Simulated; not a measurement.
# KAuF6, r2SCAN: a self-consistent calculation at fixed positions

Program: an electronic-structure code (development build), plane waves with its own PAW datasets. The cell matches entry 1510146 of the Crystallography Open Database, at 1.038 times its volume per atom.

## Input

Lengths are in Å, energies in eV and positions fractional. Keys for the starting density, mixing and convergence are left out.

```yaml
crystal:
  lattice:
    - [3.794858, 2.190963, 2.468814]
    - [-3.794858, 2.190963, 2.468814]
    - [0.0, -4.381926, 2.468814]
  atoms:
    - { symbol: K, position: [0.5, 0.5001, 0.5] }
    - { symbol: Au, position: [0.0, 0.0, 0.0] }
    - { symbol: F, position: [0.2787, 0.2787, 0.9493] }
    - { symbol: F, position: [0.9493, 0.2787, 0.2787] }
    - { symbol: F, position: [0.2787, 0.9493, 0.2787] }
    - { symbol: F, position: [0.0507, 0.7213, 0.7213] }
    - { symbol: F, position: [0.7213, 0.7213, 0.0507] }
    - { symbol: F, position: [0.7213, 0.0507, 0.7213] }
kpoints:
  mp_grid: { grid: [4, 4, 4], shift: [0.0, 0.0, 0.0] }
magnetization:
  spin_polarized: false
scf:
  occupations: { method: fermi_dirac }
  lower_state_search: "off"
hamiltonian:
  pseudopotentials: { kind: paw }
  xc: r2scan
basis:
  ecutwfc: 500
```

## Result

- Free energy: -19560.4873 eV per cell, -2445.0609 eV per atom (its zero depends on the PAW datasets)
- Energy extrapolated to zero smearing: -19560.4873 eV per cell
- Valence electrons: 70
- k-points at the start of the run: 24
- Spin: not polarised

Electrons near each atom are the smooth valence density's integral over a sphere (radii in Å: K 1.40, Au 1.40, F 0.96). The spheres may overlap, only waves up to 11 Å⁻¹ are summed, and the values aren't ionic charges.

| Atom | Electrons |
|---|---|
| K 1 | 7.80 |
| Au 2 | 18.70 |
| F 3 | 6.70 |
| F 4 | 6.70 |
| F 5 | 6.70 |
| F 6 | 6.70 |
| F 7 | 6.70 |
| F 8 | 6.70 |

Long-wave Fourier components of the smooth valence density, as the integral over the cell of the density times exp(-iG·r), in electrons:

| h k l | d, Å | Re | Im |
|---|---|---|---|
| 0 0 1 | 4.916 | 15.8 | 0.00 |
| 1 0 0 | 4.916 | 15.8 | 0.00 |
| 0 1 0 | 4.916 | 15.8 | 0.00 |
| 1 0 -1 | 3.795 | 19.9 | 0.00 |
| 0 1 -1 | 3.795 | 19.9 | 0.00 |
| 1 -1 0 | 3.795 | 19.9 | 0.00 |
| 0 1 1 | 3.226 | 9.87 | 0.00 |
| 1 1 0 | 3.226 | 9.87 | 0.00 |
| 1 0 1 | 3.226 | 9.87 | 0.00 |
| 1 1 -1 | 3.004 | 18.4 | 0.00 |
| 1 -1 -1 | 3.004 | 18.4 | 0.00 |
| 1 -1 1 | 3.004 | 18.4 | 0.00 |
| 1 1 1 | 2.469 | -23.6 | 0.00 |
| 0 0 2 | 2.458 | 3.06 | 0.00 |

This state isn't known to be the ground state.
